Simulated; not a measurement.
# Ta2I4O2, a composed functional: a self-consistent calculation at fixed positions

Program: an electronic-structure code (development build), plane waves with its own PAW datasets. The cell is a slab in vacuum. It was generated, and needn't be a real material.

## Input

Lengths are in Å, energies in eV and positions fractional. Keys for the starting density, mixing and convergence are left out.

```yaml
crystal:
  lattice:
    - [7.637834, 0.0, 0.0]
    - [0.135144, 3.891132, 0.0]
    - [0.0, 0.0, 17.100202]
  atoms:
    - { symbol: Ta, position: [0.964417, 0.420938, 0.374186] }
    - { symbol: Ta, position: [0.56443, 0.415065, 0.37329] }
    - { symbol: I, position: [0.976276, 0.044673, 0.054235] }
    - { symbol: I, position: [0.238459, 0.496669, 0.25773] }
    - { symbol: I, position: [0.459069, 0.062871, 0.075455] }
    - { symbol: I, position: [0.760357, 0.474596, 0.247605] }
    - { symbol: O, position: [0.971402, 0.936178, 0.377548] }
    - { symbol: O, position: [0.563844, 0.92207, 0.371485] }
kpoints:
  mp_grid: { grid: [3, 5, 1], shift: [0.0, 0.0, 0.0] }
magnetization:
  spin_polarized: false
scf:
  occupations: { method: fermi_dirac, width: 0.0156 }
  lower_state_search: "off"
hamiltonian:
  pseudopotentials: { kind: paw }
  xc: { exchange: r2scan, correlation: pbesol }
basis:
  ecutwfc: 500
```

## Result

- Free energy: -51203.0321 eV per cell, -6400.3790 eV per atom (its zero depends on the PAW datasets)
- Energy extrapolated to zero smearing: -51203.0314 eV per cell
- Valence electrons: 106
- k-points at the start of the run: 8
- Spin: not polarised

Electrons near each atom are the smooth valence density's integral over a sphere (radii in Å: Ta 1.40, I 1.40, O 0.95). The spheres may overlap, only waves up to 11 Å⁻¹ are summed, and the values aren't ionic charges.

| Atom | Electrons |
|---|---|
| Ta 1 | 11.31 |
| Ta 2 | 11.29 |
| I 3 | 14.91 |
| I 4 | 15.06 |
| I 5 | 14.91 |
| I 6 | 15.16 |
| O 7 | 5.80 |
| O 8 | 5.80 |

Long-wave Fourier components of the smooth valence density, as the integral over the cell of the density times exp(-iG·r), in electrons:

| h k l | d, Å | Re | Im |
|---|---|---|---|
| 0 0 1 | 17.100 | 4.14 | -73.0 |
| 0 0 2 | 8.550 | -10.5 | 13.3 |
| 1 0 0 | 7.633 | 3.49 | 8.79 |
| 1 0 1 | 6.970 | 6.29 | -8.57 |
| 1 0 -1 | 6.970 | -6.01 | -6.74 |
| 0 0 3 | 5.700 | 34.3 | -19.9 |
| 1 0 2 | 5.694 | -7.99 | 3.00 |
| 1 0 -2 | 5.694 | 11.0 | -3.74 |
| 1 0 3 | 4.567 | 9.67 | 6.40 |
| 1 0 -3 | 4.567 | 0.58 | 2.10 |
| 0 0 4 | 4.275 | -4.50 | -27.4 |
| 0 1 0 | 3.891 | -6.13 | -14.0 |
| 2 0 0 | 3.817 | 18.9 | 5.06 |
| 0 1 1 | 3.794 | 16.5 | 13.5 |

This state isn't known to be the ground state.
